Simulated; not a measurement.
# Te2, PBE: a self-consistent calculation at fixed positions

Program: an electronic-structure code (development build), plane waves with its own PAW datasets. The system is an isolated atom, molecule or cluster in a periodic box.

## Input

Lengths are in Å, energies in eV and positions fractional. Keys for the starting density, mixing and convergence are left out.

```yaml
crystal:
  lattice:
    - [9.509505, 0.0, 0.0]
    - [0.0, 10.247532, 0.0]
    - [0.0, 0.0, 7.488084]
  atoms:
    - { symbol: Te, position: [0.561718, 0.666604, 0.534685] }
    - { symbol: Te, position: [0.780708, 0.537944, 0.713957] }
kpoints:
  mp_grid: { grid: [1, 1, 1], shift: [0.0, 0.0, 0.0] }
magnetization:
  spin_polarized: false
scf:
  occupations: { method: fermi_dirac }
  lower_state_search: "off"
hamiltonian:
  pseudopotentials: { kind: paw }
  xc: pbe
basis:
  ecutwfc: 420
```

## Result

- Free energy: -13958.0346 eV per cell, -6979.0173 eV per atom (its zero depends on the PAW datasets)
- Energy extrapolated to zero smearing: -13957.8960 eV per cell
- Valence electrons: 32
- k-points at the start of the run: 1
- Spin: not polarised

Electrons near each atom are the smooth valence density's integral over a sphere (radii in Å: Te 1.40). The spheres may overlap, only waves up to 11 Å⁻¹ are summed, and the values aren't ionic charges.

| Atom | Electrons |
|---|---|
| Te 1 | 13.89 |
| Te 2 | 13.89 |

Long-wave Fourier components of the smooth valence density, as its integral over the cell times exp(-iG·r), in electrons:

| h k l | d, Å | Re | Im |
|---|---|---|---|
| 0 1 0 | 10.248 | -22.2 | 16.7 |
| 1 0 0 | 9.509 | -11.0 | 20.4 |
| 0 0 1 | 7.488 | -17.3 | 17.2 |
| 1 1 0 | 6.971 | -4.00 | -26.9 |
| 1 -1 0 | 6.971 | 12.0 | -5.54 |
| 0 1 1 | 6.046 | 3.95 | -26.6 |
| 0 1 -1 | 6.046 | 15.5 | 2.16 |
| 1 0 1 | 5.883 | -2.45 | -8.32 |
| 1 0 -1 | 5.883 | 25.7 | -7.79 |
| 0 2 0 | 5.124 | 5.04 | -17.2 |
| 1 1 1 | 5.102 | 13.7 | 10.3 |
| 1 1 -1 | 5.102 | -14.6 | 19.9 |
| 1 -1 1 | 5.102 | 0.72 | -1.93 |
| 1 -1 -1 | 5.102 | -20.9 | -7.58 |

This state isn't known to be the ground state.
